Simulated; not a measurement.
# Nb6Ge6Mn6, r2SCAN: a self-consistent calculation at fixed positions

Program: an electronic-structure code (development build), plane waves with its own PAW datasets. The cell is a crystal's, with a point defect. It was generated, and needn't be a real material.

## Input

Lengths are in Å, energies in eV and positions fractional. Keys for the starting density, mixing and convergence are left out.

```yaml
crystal:
  lattice:
    - [6.61772, 0.03284, -0.055648]
    - [-3.311316, 5.729431, 3.757965]
    - [-0.061792, 0.003723, 7.454475]
  atoms:
    - { symbol: Nb, position: [0.595391, 0.005123, 0.244669] }
    - { symbol: Nb, position: [0.574381, 0.99402, 0.782193] }
    - { symbol: Nb, position: [0.451261, 0.416331, 0.044559] }
    - { symbol: Nb, position: [0.408377, 0.397254, 0.554071] }
    - { symbol: Ge, position: [0.993471, 0.602328, 0.452796] }
    - { symbol: Nb, position: [0.018545, 0.597868, 0.966268] }
    - { symbol: Mn, position: [0.254989, 0.987501, 0.013574] }
    - { symbol: Mn, position: [0.266139, 0.997705, 0.496256] }
    - { symbol: Mn, position: [0.735383, 0.725422, 0.135993] }
    - { symbol: Mn, position: [0.747971, 0.741722, 0.636731] }
    - { symbol: Mn, position: [0.981671, 0.250536, 0.376672] }
    - { symbol: Mn, position: [0.997373, 0.261238, 0.892857] }
    - { symbol: Ge, position: [0.328121, 0.684325, 0.162362] }
    - { symbol: Ge, position: [0.324282, 0.695193, 0.660752] }
    - { symbol: Ge, position: [0.635549, 0.293513, 0.378028] }
    - { symbol: Nb, position: [0.680959, 0.330513, 0.831876] }
    - { symbol: Ge, position: [0.002543, 0.993682, 0.260199] }
    - { symbol: Ge, position: [0.024735, 0.007838, 0.733801] }
kpoints:
  mp_grid: { grid: [3, 3, 3], shift: [0.5, 0.0, 0.5] }
magnetization:
  spin_polarized: false
scf:
  occupations: { method: fermi_dirac }
  lower_state_search: "off"
hamiltonian:
  pseudopotentials: { kind: paw }
  xc: r2scan
basis:
  ecutwfc: 500
```

## Result

- Free energy: -76617.2998 eV per cell, -4256.5167 eV per atom (its zero depends on the PAW datasets)
- Energy extrapolated to zero smearing: -76616.9618 eV per cell
- Valence electrons: 252
- k-points at the start of the run: 14
- Spin: not polarised

Electrons near each atom are the smooth valence density's integral over a sphere (radii in Å: Nb 1.40, Ge 1.40, Mn 1.40). The spheres may overlap, only waves up to 11 Å⁻¹ are summed, and the values aren't ionic charges.

| Atom | Electrons |
|---|---|
| Nb 1 | 11.28 |
| Nb 2 | 11.42 |
| Nb 3 | 11.21 |
| Nb 4 | 11.26 |
| Ge 5 | 12.94 |
| Nb 6 | 11.33 |
| Mn 7 | 14.85 |
| Mn 8 | 15.00 |
| Mn 9 | 14.55 |
| Mn 10 | 14.62 |
| Mn 11 | 14.56 |
| Mn 12 | 14.66 |
| Ge 13 | 13.55 |
| Ge 14 | 13.44 |
| Ge 15 | 13.56 |
| Nb 16 | 11.96 |
| Ge 17 | 13.40 |
| Ge 18 | 13.38 |

Long-wave Fourier components of the smooth valence density, as the integral over the cell of the density times exp(-iG·r), in electrons:

| h k l | d, Å | Re | Im |
|---|---|---|---|
| 0 1 1 | 6.256 | -1.27 | 1.64 |
| 0 0 1 | 6.250 | -3.46 | -2.68 |
| 1 0 0 | 5.758 | 9.61 | -2.23 |
| 0 1 0 | 5.744 | 15.2 | 4.53 |
| 1 -1 0 | 5.709 | 0.16 | -8.83 |
| 1 -1 -1 | 4.990 | -1.07 | 6.17 |
| 1 0 1 | 4.908 | -0.28 | -1.08 |
| 1 0 -1 | 3.780 | -4.60 | -1.01 |
| 1 -2 -1 | 3.754 | -4.99 | -2.14 |
| 1 1 1 | 3.746 | 3.11 | -7.85 |
| 0 1 2 | 3.727 | 37.0 | -5.09 |
| 1 -1 1 | 3.716 | -0.86 | 7.63 |
| 0 2 1 | 3.408 | -0.78 | 2.20 |
| 0 1 -1 | 3.405 | 0.05 | 3.59 |

This state isn't known to be the ground state. Spin polarisation was switched off, and a magnetic state may lie much lower.
